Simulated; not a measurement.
# Cl6Al2, PBE: a self-consistent calculation at fixed positions

Program: an electronic-structure code (development build), plane waves with its own PAW datasets. The cell is disordered. It was generated, and needn't be a real material.

## Input

Lengths are in Å, energies in eV and positions fractional. Keys for the starting density, mixing and convergence are left out.

```yaml
crystal:
  lattice:
    - [5.998601, 0.566541, 0.648788]
    - [-0.392505, 6.021447, 0.291545]
    - [0.146079, 0.646029, 5.345703]
  atoms:
    - { symbol: Cl, position: [0.097834, 0.1767, 0.966493] }
    - { symbol: Cl, position: [0.498241, 0.492142, 0.569072] }
    - { symbol: Cl, position: [0.150731, 0.720551, 0.845907] }
    - { symbol: Cl, position: [0.326576, 0.909746, 0.33909] }
    - { symbol: Cl, position: [0.582693, 0.293452, 0.102628] }
    - { symbol: Cl, position: [0.927248, 0.668242, 0.354822] }
    - { symbol: Al, position: [0.881004, 0.169574, 0.503106] }
    - { symbol: Al, position: [0.653654, 0.78313, 0.911802] }
kpoints:
  mp_grid: { grid: [3, 3, 4], shift: [0.5, 0.0, 0.0] }
magnetization:
  spin_polarized: false
scf:
  occupations: { method: methfessel_paxton, width: 0.2707 }
  lower_state_search: "off"
hamiltonian:
  pseudopotentials: { kind: paw }
  xc: pbe
basis:
  ecutwfc: 420
```

## Result

- Free energy: -7551.0716 eV per cell, -943.8840 eV per atom (its zero depends on the PAW datasets)
- Energy extrapolated to zero smearing: -7551.0690 eV per cell
- Valence electrons: 48
- k-points at the start of the run: 19
- Spin: not polarised

Electrons near each atom are the smooth valence density's integral over a sphere (radii in Å: Cl 1.28, Al 1.40). The spheres may overlap, only waves up to 11 Å⁻¹ are summed, and the values aren't ionic charges.

| Atom | Electrons |
|---|---|
| Cl 1 | 6.04 |
| Cl 2 | 6.03 |
| Cl 3 | 6.02 |
| Cl 4 | 6.02 |
| Cl 5 | 6.06 |
| Cl 6 | 6.05 |
| Al 7 | 1.35 |
| Al 8 | 1.37 |

Long-wave Fourier components of the smooth valence density, as the integral over the cell of the density times exp(-iG·r), in electrons:

| h k l | d, Å | Re | Im |
|---|---|---|---|
| 1 0 0 | 5.996 | 0.08 | -5.28 |
| 0 1 0 | 5.957 | -2.66 | 2.94 |
| 0 0 1 | 5.259 | 1.50 | -3.51 |
| 0 1 1 | 4.305 | 3.29 | -10.5 |
| 1 0 1 | 4.262 | 6.86 | -0.19 |
| 1 1 0 | 4.248 | 7.49 | -0.27 |
| 1 -1 0 | 4.205 | -0.47 | -10.3 |
| 1 1 1 | 3.720 | -1.22 | 5.07 |
| 1 0 -1 | 3.704 | 1.10 | -3.63 |
| 0 1 -1 | 3.659 | 4.09 | -4.43 |
| 1 -1 -1 | 3.310 | 5.65 | -2.03 |
| 1 -1 1 | 3.259 | -6.77 | 4.53 |
| 1 1 -1 | 3.003 | 2.10 | -3.24 |
| 2 0 0 | 2.998 | 5.22 | -3.80 |

This state isn't known to be the ground state.
